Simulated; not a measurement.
# Sc2Er2Sm2, r2SCAN +U: a self-consistent calculation at fixed positions

Program: an electronic-structure code (development build), plane waves with its own PAW datasets. The cell is a known structure type with other elements put in, at an estimated volume. It was generated, and needn't be a real material.

## Input

Lengths are in Å, energies in eV and positions fractional. Keys for the starting density, mixing and convergence are left out.

```yaml
crystal:
  lattice:
    - [0.0, 4.493067, 0.0]
    - [4.493067, 0.0, 0.0]
    - [2.246534, 2.246534, -8.215291]
  symmetry: { detect: false, time_reversal: true }
  atoms:
    - { symbol: Sc, position: [0.5, 0.0, 0.0] }
    - { symbol: Sc, position: [0.0, 0.5, 0.0] }
    - { symbol: Er, position: [0.12, 0.12, 0.76] }
    - { symbol: Er, position: [0.88, 0.88, 0.24] }
    - { symbol: Sm, position: [0.3249, 0.3249, 0.3502] }
    - { symbol: Sm, position: [0.6751, 0.6751, 0.6498] }
kpoints:
  mp_grid: { grid: [4, 4, 3], shift: [0.5, 0.5, 0.0] }
magnetization:
  spin_polarized: false
scf:
  occupations: { method: fermi_dirac }
hamiltonian:
  pseudopotentials: { kind: paw }
  xc: r2scan
  hubbard:
    projectors: all-electron-ortho-atomic
    sites: [{ species: Sc, l: d, u_eff: 2.78 }]
basis:
  ecutwfc: 500
```

## Result

- Free energy: -44974.8955 eV per cell, -7495.8159 eV per atom (its zero depends on the PAW datasets)
- Energy extrapolated to zero smearing: -44974.3866 eV per cell
- Valence electrons: 98
- k-points at the start of the run: 24
- Spin: not polarised

Electrons near each atom are the smooth valence density's integral over a sphere (radii in Å: Sc 1.40, Er 1.40, Sm 1.40). The spheres may overlap, only waves up to 11 Å⁻¹ are summed, and the values aren't ionic charges.

| Atom | Electrons |
|---|---|
| Sc 1 | 9.54 |
| Sc 2 | 9.54 |
| Er 3 | 20.22 |
| Er 4 | 20.22 |
| Sm 5 | 13.74 |
| Sm 6 | 13.74 |

Eigenvalues of the Hubbard occupation matrices (for one spin):

- Sc 1 3d: 0.09 0.10 0.17 0.21 0.24
- Sc 2 3d: 0.09 0.10 0.17 0.21 0.24

Long-wave Fourier components of the smooth valence density, as its integral over the cell times exp(-iG·r), in electrons:

| h k l | d, Å | Re | Im |
|---|---|---|---|
| 0 0 1 | 8.215 | 5.63 | 0.00 |
| 0 1 1 | 4.334 | 15.2 | 0.00 |
| 1 0 1 | 4.334 | 15.2 | 0.00 |
| 0 1 0 | 4.334 | 15.2 | 0.00 |
| 1 0 0 | 4.334 | 15.2 | 0.00 |
| 0 0 2 | 4.108 | -25.3 | 0.00 |
| 0 1 2 | 3.474 | -0.63 | 0.00 |
| 1 0 2 | 3.474 | -0.63 | 0.00 |
| 0 1 -1 | 3.474 | -0.63 | 0.00 |
| 1 0 -1 | 3.474 | -0.63 | 0.00 |
| 1 -1 0 | 3.177 | 35.1 | 0.00 |
| 1 1 1 | 3.177 | 35.1 | 0.00 |
| 1 1 2 | 2.963 | -20.3 | -0.01 |
| 1 -1 1 | 2.963 | -20.3 | 0.00 |

This state isn't known to be the ground state.
